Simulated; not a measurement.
# Re, r2SCAN: a self-consistent calculation at fixed positions

Program: an electronic-structure code (development build), plane waves with its own PAW datasets. The cell is a known structure type with other elements put in, at an estimated volume. It was generated, and needn't be a real material.

## Input

Lengths are in Å, energies in eV and positions fractional. Keys for the starting density, mixing and convergence are left out.

```yaml
crystal:
  lattice:
    - [0.0, 1.979555, 1.979555]
    - [1.979555, 0.0, 1.979555]
    - [1.979555, 1.979555, 0.0]
  atoms:
    - { symbol: Re, position: [0.0, 0.0, 0.0] }
kpoints:
  mp_grid: { grid: [8, 8, 8], shift: [0.0, 0.0, 0.0] }
magnetization:
  spin_polarized: false
scf:
  occupations: { method: fermi_dirac }
  lower_state_search: "off"
hamiltonian:
  pseudopotentials: { kind: paw }
  xc: r2scan
basis:
  ecutwfc: 500
```

## Result

- Free energy: -10880.6907 eV per cell, -10880.6907 eV per atom (its zero depends on the PAW datasets)
- Energy extrapolated to zero smearing: -10880.6736 eV per cell
- Valence electrons: 15
- k-points at the start of the run: 29
- Spin: not polarised

Electrons near each atom are the smooth valence density's integral over a sphere (radii in Å: Re 1.40). The spheres may overlap, only waves up to 11 Å⁻¹ are summed, and the values aren't ionic charges.

| Atom | Electrons |
|---|---|
| Re 1 | 13.80 |

Long-wave Fourier components of the smooth valence density, as its integral over the cell times exp(-iG·r), in electrons:

| h k l | d, Å | Re | Im |
|---|---|---|---|
| 1 1 1 | 2.286 | 5.69 | 0.00 |
| 0 0 1 | 2.286 | 5.69 | 0.00 |
| 0 1 0 | 2.286 | 5.69 | 0.00 |
| 1 0 0 | 2.286 | 5.69 | 0.00 |
| 0 1 1 | 1.980 | 4.40 | 0.00 |
| 1 0 1 | 1.980 | 4.40 | 0.00 |
| 1 1 0 | 1.980 | 4.40 | 0.00 |
| 1 1 2 | 1.400 | 1.88 | 0.00 |
| 1 -1 0 | 1.400 | 1.88 | 0.00 |
| 0 1 -1 | 1.400 | 1.88 | 0.00 |
| 1 0 -1 | 1.400 | 1.88 | 0.00 |
| 1 2 1 | 1.400 | 1.88 | 0.00 |
| 2 1 1 | 1.400 | 1.88 | 0.00 |
| 0 2 1 | 1.194 | 0.91 | 0.00 |

This state isn't known to be the ground state.
